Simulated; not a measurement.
# Ba2Co2S4, PBEsol +U: a self-consistent calculation at fixed positions

Program: an electronic-structure code (development build), plane waves with its own PAW datasets. The cell matches entry 2010018 of the Crystallography Open Database, at 1.018 times its volume per atom.

## Input

Lengths are in Å, energies in eV and positions fractional. Keys for the starting density, mixing and convergence are left out.

```yaml
crystal:
  lattice:
    - [4.60068484, 0.0, 0.0]
    - [0.0, 8.99110439, 0.0]
    - [-0.03450765, 0.0, 4.59753589]
  symmetry: { detect: false, time_reversal: true }
  atoms:
    - { symbol: Ba, position: [0.75, 0.1976, 0.75] }
    - { symbol: Ba, position: [0.25, 0.8024, 0.25] }
    - { symbol: Co, position: [0.75, 0.5938, 0.75], spin: 3.0 }
    - { symbol: Co, position: [0.25, 0.4062, 0.25], spin: 3.0 }
    - { symbol: S, position: [0.75, 0.849, 0.75] }
    - { symbol: S, position: [0.25, 0.151, 0.25] }
    - { symbol: S, position: [0.75, 0.5, 0.25] }
    - { symbol: S, position: [0.25, 0.5, 0.75] }
kpoints:
  mp_grid: { grid: [4, 2, 4], shift: [0.5, 0.0, 0.5] }
magnetization:
  spin_polarized: true
scf:
  occupations: { method: fermi_dirac }
  lower_state_search: standard
hamiltonian:
  pseudopotentials: { kind: paw }
  xc: pbesol
  hubbard:
    projectors: all-electron-ortho-atomic
    sites: [{ species: Co, l: d, u_eff: 6.31 }]
basis:
  ecutwfc: 420
```

## Result

- Free energy: -25455.5545 eV per cell, -3181.9443 eV per atom (its zero depends on the PAW datasets)
- Energy extrapolated to zero smearing: -25455.5539 eV per cell
- Valence electrons: 78
- k-points at the start of the run: 16
- Spin: collinear
- Total spin moment of the cell: about 0.0 μB

Electrons near each atom are the smooth valence density's integral over a sphere (radii in Å: Ba 1.40, Co 1.39, S 1.32). The spheres may overlap, only waves up to 11 Å⁻¹ are summed, and the values aren't ionic charges. The spin moments are the program's own, from other spheres that don't overlap.

| Atom | Electrons | Spin moment, μB |
|---|---|---|
| Ba 1 | 7.33 | 0.01 |
| Ba 2 | 7.33 | -0.01 |
| Co 3 | 16.32 | 2.54 |
| Co 4 | 16.32 | -2.54 |
| S 5 | 5.35 | 0.02 |
| S 6 | 5.35 | -0.02 |
| S 7 | 5.45 | 0.00 |
| S 8 | 5.45 | 0.00 |

Long-wave Fourier components of the smooth valence density, as its integral over the cell times exp(-iG·r), in electrons:

| h k l | d, Å | Re | Im |
|---|---|---|---|
| 0 1 0 | 8.991 | -26.0 | 0.00 |
| 0 2 0 | 4.496 | 7.53 | 0.00 |
| 1 1 0 | 4.096 | -12.1 | 0.00 |
| 1 -1 0 | 4.096 | 12.1 | 0.00 |
| 0 1 1 | 4.093 | -12.1 | 0.00 |
| 0 1 -1 | 4.093 | 12.1 | 0.00 |
| 1 0 -1 | 3.264 | 33.7 | 0.00 |
| 1 0 1 | 3.240 | -33.5 | 0.00 |
| 1 2 0 | 3.215 | 22.8 | 0.00 |
| 1 -2 0 | 3.215 | -22.8 | 0.00 |
| 0 2 1 | 3.214 | 22.8 | 0.00 |
| 0 2 -1 | 3.214 | -22.8 | 0.00 |
| 1 1 -1 | 3.068 | -9.79 | 0.02 |
| 1 -1 -1 | 3.068 | -9.79 | -0.02 |

This state isn't known to be the ground state.
